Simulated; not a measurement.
# Ba2S6Ti2, PBE: a self-consistent calculation at fixed positions

Program: an electronic-structure code (development build), plane waves with its own PAW datasets. The cell matches entry 2310546 of the Crystallography Open Database, at 0.985 times its volume per atom.

## Input

Lengths are in Å, energies in eV and positions fractional. Keys for the starting density, mixing and convergence are left out.

```yaml
crystal:
  lattice:
    - [6.723368, 0.0, 0.0]
    - [-3.361684, 5.822608, 0.0]
    - [0.0, 0.0, 5.74839]
  atoms:
    - { symbol: Ba, position: [0.6667, 0.3333, 0.25] }
    - { symbol: Ba, position: [0.3334, 0.6667, 0.75] }
    - { symbol: S, position: [0.1667, 0.8333, 0.25] }
    - { symbol: S, position: [0.3334, 0.1667, 0.75] }
    - { symbol: S, position: [0.1667, 0.3334, 0.25] }
    - { symbol: S, position: [0.8333, 0.1667, 0.75] }
    - { symbol: S, position: [0.6666, 0.8333, 0.25] }
    - { symbol: S, position: [0.8333, 0.6666, 0.75] }
    - { symbol: Ti, position: [0.0, 0.0, 0.5] }
    - { symbol: Ti, position: [0.0, 0.0, 0.0] }
kpoints:
  mp_grid: { grid: [3, 3, 3], shift: [0.0, 0.0, 0.0] }
magnetization:
  spin_polarized: false
scf:
  occupations: { method: fermi_dirac }
  lower_state_search: "off"
hamiltonian:
  pseudopotentials: { kind: paw }
  xc: pbe
basis:
  ecutwfc: 420
```

## Result

- Free energy: -22327.5346 eV per cell, -2232.7535 eV per atom (its zero depends on the PAW datasets)
- Energy extrapolated to zero smearing: -22327.4748 eV per cell
- Valence electrons: 80
- k-points at the start of the run: 8
- Spin: not polarised

Electrons near each atom are the smooth valence density's integral over a sphere (radii in Å: Ba 1.40, S 1.32, Ti 1.40). The spheres may overlap, only waves up to 11 Å⁻¹ are summed, and the values aren't ionic charges.

| Atom | Electrons |
|---|---|
| Ba 1 | 7.31 |
| Ba 2 | 7.31 |
| S 3 | 5.39 |
| S 4 | 5.39 |
| S 5 | 5.39 |
| S 6 | 5.39 |
| S 7 | 5.39 |
| S 8 | 5.39 |
| Ti 9 | 11.19 |
| Ti 10 | 11.19 |

Long-wave Fourier components of the smooth valence density, as its integral over the cell times exp(-iG·r), in electrons:

| h k l | d, Å | Re | Im |
|---|---|---|---|
| 0 1 0 | 5.823 | 18.2 | 0.00 |
| 1 0 0 | 5.823 | 18.2 | 0.00 |
| 1 -1 0 | 5.823 | 18.2 | 0.00 |
| 0 1 1 | 4.091 | -2.36 | 0.00 |
| 0 1 -1 | 4.091 | 2.36 | 0.00 |
| 1 0 1 | 4.091 | 2.36 | 0.00 |
| 1 0 -1 | 4.091 | -2.36 | 0.00 |
| 1 -1 1 | 4.091 | -2.36 | 0.00 |
| 1 -1 -1 | 4.091 | 2.36 | 0.00 |
| 1 1 0 | 3.362 | 17.5 | 0.00 |
| 1 -2 0 | 3.362 | 17.5 | 0.00 |
| 2 -1 0 | 3.362 | 17.5 | -0.01 |
| 0 2 0 | 2.911 | 3.36 | 0.00 |
| 2 0 0 | 2.911 | 3.36 | 0.00 |

This state isn't known to be the ground state.
